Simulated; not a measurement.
# MgMn2, a composed functional +U: a self-consistent calculation at fixed positions

Program: an electronic-structure code (development build), plane waves with its own PAW datasets. The cell is a known structure type with other elements put in, at an estimated volume. It was generated, and needn't be a real material.

## Input

Lengths are in Å, energies in eV and positions fractional. Keys for the starting density, mixing and convergence are left out.

```yaml
crystal:
  lattice:
    - [3.123864, 0.0, 0.0]
    - [-1.561932, 2.705349, 0.0]
    - [0.0, 0.0, 5.132649]
  atoms:
    - { symbol: Mg, position: [0.0, 0.0, 0.0] }
    - { symbol: Mn, position: [0.33333, 0.66667, 0.25] }
    - { symbol: Mn, position: [0.66667, 0.33333, 0.75] }
kpoints:
  mp_grid: { grid: [7, 7, 4], shift: [0.0, 0.0, 0.0] }
magnetization:
  spin_polarized: false
scf:
  occupations: { method: fermi_dirac }
  lower_state_search: "off"
hamiltonian:
  pseudopotentials: { kind: paw }
  xc:
    exchange: { pbe: { weight: 1.0, kappa: 0.555, mu: 0.1993 } }
    correlation: lyp
  hubbard:
    projectors: all-electron-ortho-atomic
    sites: [{ species: Mn, l: d, u_eff: 5.46 }]
basis:
  ecutwfc: 420
```

## Result

- Free energy: -9681.2268 eV per cell, -3227.0756 eV per atom (its zero depends on the PAW datasets)
- Energy extrapolated to zero smearing: -9681.1658 eV per cell
- Valence electrons: 40
- k-points at the start of the run: 28
- Spin: not polarised

Electrons near each atom are the smooth valence density's integral over a sphere (radii in Å: Mg 1.40, Mn 1.40). The spheres may overlap, only waves up to 11 Å⁻¹ are summed, and the values aren't ionic charges.

| Atom | Electrons |
|---|---|
| Mg 1 | 10.53 |
| Mn 2 | 14.47 |
| Mn 3 | 14.47 |

Eigenvalues of the Hubbard occupation matrices (for one spin):

- Mn 2 3d: 0.39 0.40 0.40 0.95 0.95
- Mn 3 3d: 0.39 0.40 0.40 0.95 0.95

Long-wave Fourier components of the smooth valence density, as its integral over the cell times exp(-iG·r), in electrons:

| h k l | d, Å | Re | Im |
|---|---|---|---|
| 0 0 1 | 5.133 | 8.73 | 0.00 |
| 0 1 0 | 2.705 | -2.90 | 0.00 |
| 1 0 0 | 2.705 | -2.90 | 0.00 |
| 1 -1 0 | 2.705 | -2.90 | 0.00 |
| 0 0 2 | 2.566 | -12.1 | 0.00 |
| 0 1 1 | 2.393 | 21.6 | 0.00 |
| 0 1 -1 | 2.393 | -9.01 | 0.00 |
| 1 0 1 | 2.393 | -9.01 | 0.00 |
| 1 0 -1 | 2.393 | 21.6 | 0.00 |
| 1 -1 1 | 2.393 | 21.6 | 0.00 |
| 1 -1 -1 | 2.393 | -9.01 | 0.00 |
| 0 1 2 | 1.862 | 12.5 | 0.00 |
| 0 1 -2 | 1.862 | 12.4 | 0.00 |
| 1 0 2 | 1.862 | 12.4 | 0.00 |

A later search on this cell and these settings reached a state 620 meV per atom lower, so the state above isn't the ground state.
